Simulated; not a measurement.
# Pb2Pt2, PBE: a self-consistent calculation at fixed positions

Program: an electronic-structure code (development build), plane waves with its own PAW datasets. The cell is disordered. It was generated, and needn't be a real material.

## Input

Lengths are in Å, energies in eV and positions fractional. Keys for the starting density, mixing and convergence are left out.

```yaml
crystal:
  lattice:
    - [4.346896, 0.52256, 0.272017]
    - [0.131309, 4.756626, -0.220809]
    - [0.7111, -0.965527, 4.773544]
  atoms:
    - { symbol: Pb, position: [0.15024, 0.804261, 0.818904] }
    - { symbol: Pb, position: [0.836306, 0.484917, 0.37571] }
    - { symbol: Pt, position: [0.5927, 0.249918, 0.853613] }
    - { symbol: Pt, position: [0.42262, 0.002418, 0.324151] }
kpoints:
  mp_grid: { grid: [4, 4, 4], shift: [0.0, 0.5, 0.0] }
magnetization:
  spin_polarized: false
scf:
  occupations: { method: fermi_dirac }
  lower_state_search: "off"
hamiltonian:
  pseudopotentials: { kind: paw }
  xc: pbe
basis:
  ecutwfc: 420
```

## Result

- Free energy: -48858.5761 eV per cell, -12214.6440 eV per atom (its zero depends on the PAW datasets)
- Energy extrapolated to zero smearing: -48858.5426 eV per cell
- Valence electrons: 64
- k-points at the start of the run: 32
- Spin: not polarised

Electrons near each atom are the smooth valence density's integral over a sphere (radii in Å: Pb 1.40, Pt 1.40). The spheres may overlap, only waves up to 11 Å⁻¹ are summed, and the values aren't ionic charges.

| Atom | Electrons |
|---|---|
| Pb 1 | 11.98 |
| Pb 2 | 11.97 |
| Pt 3 | 16.81 |
| Pt 4 | 16.81 |

Long-wave Fourier components of the smooth valence density, as its integral over the cell times exp(-iG·r), in electrons:

| h k l | d, Å | Re | Im |
|---|---|---|---|
| 0 0 1 | 4.662 | -0.77 | 0.71 |
| 0 1 0 | 4.540 | 7.54 | -5.83 |
| 1 0 0 | 4.232 | -12.9 | 1.61 |
| 0 1 -1 | 3.806 | 0.12 | -1.12 |
| 1 0 1 | 3.551 | -1.47 | 1.60 |
| 1 1 0 | 3.449 | 0.30 | -0.59 |
| 0 1 1 | 2.886 | 2.95 | -5.12 |
| 1 -1 1 | 2.856 | 5.64 | 1.48 |
| 1 0 -1 | 2.835 | -2.58 | -3.56 |
| 1 -1 0 | 2.833 | -22.8 | -24.8 |
| 1 1 -1 | 2.804 | 29.4 | -8.21 |
| 1 1 1 | 2.741 | -4.56 | 32.3 |
| 0 1 -2 | 2.347 | -10.7 | -3.63 |
| 0 0 2 | 2.331 | -10.5 | 24.0 |

This state isn't known to be the ground state.
